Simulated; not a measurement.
# Ti2Co4, PBE: a self-consistent calculation at fixed positions

Program: an electronic-structure code (development build), plane waves with its own PAW datasets. The cell is a known structure type with other elements put in, at an estimated volume. It was generated, and needn't be a real material.

## Input

Lengths are in Å, energies in eV and positions fractional. Keys for the starting density, mixing and convergence are left out.

```yaml
crystal:
  lattice:
    - [0.0, 3.376092, 3.376092]
    - [3.376092, 0.0, 3.376092]
    - [3.376092, 3.376092, 0.0]
  atoms:
    - { symbol: Ti, position: [0.0, 0.0, 0.0] }
    - { symbol: Ti, position: [0.25, 0.25, 0.25] }
    - { symbol: Co, position: [0.625, 0.625, 0.625] }
    - { symbol: Co, position: [0.125, 0.625, 0.625] }
    - { symbol: Co, position: [0.625, 0.625, 0.125] }
    - { symbol: Co, position: [0.625, 0.125, 0.625] }
kpoints:
  mp_grid: { grid: [5, 5, 5], shift: [0.0, 0.0, 0.0] }
magnetization:
  spin_polarized: false
scf:
  occupations: { method: fermi_dirac, width: 0.0315 }
  lower_state_search: "off"
hamiltonian:
  pseudopotentials: { kind: paw }
  xc: pbe
basis:
  ecutwfc: 420
```

## Result

- Free energy: -25505.6918 eV per cell, -4250.9486 eV per atom (its zero depends on the PAW datasets)
- Energy extrapolated to zero smearing: -25505.6772 eV per cell
- Valence electrons: 92
- k-points at the start of the run: 10
- Spin: not polarised

Electrons near each atom are the smooth valence density's integral over a sphere (radii in Å: Ti 1.40, Co 1.39). The spheres may overlap, only waves up to 11 Å⁻¹ are summed, and the values aren't ionic charges.

| Atom | Electrons |
|---|---|
| Ti 1 | 10.91 |
| Ti 2 | 10.91 |
| Co 3 | 16.98 |
| Co 4 | 16.98 |
| Co 5 | 16.98 |
| Co 6 | 16.98 |

Long-wave Fourier components of the smooth valence density, as its integral over the cell times exp(-iG·r), in electrons:

| h k l | d, Å | Re | Im |
|---|---|---|---|
| 0 0 1 | 3.898 | -11.3 | 11.3 |
| 0 1 0 | 3.898 | -11.3 | 11.3 |
| 1 0 0 | 3.898 | -11.3 | 11.3 |
| 1 1 1 | 3.898 | -11.3 | -11.3 |
| 1 1 2 | 2.387 | 11.7 | 0.00 |
| 1 2 1 | 2.387 | 11.7 | 0.00 |
| 1 -1 0 | 2.387 | 11.7 | 0.00 |
| 2 1 1 | 2.387 | 11.7 | 0.00 |
| 0 1 -1 | 2.387 | 11.7 | 0.00 |
| 1 0 -1 | 2.387 | 11.7 | 0.00 |
| 0 2 1 | 2.036 | 18.6 | 18.6 |
| 1 1 -1 | 2.036 | 18.6 | -18.6 |
| 1 2 2 | 2.036 | 18.6 | -18.6 |
| 2 0 1 | 2.036 | 18.6 | 18.6 |

This state isn't known to be the ground state.
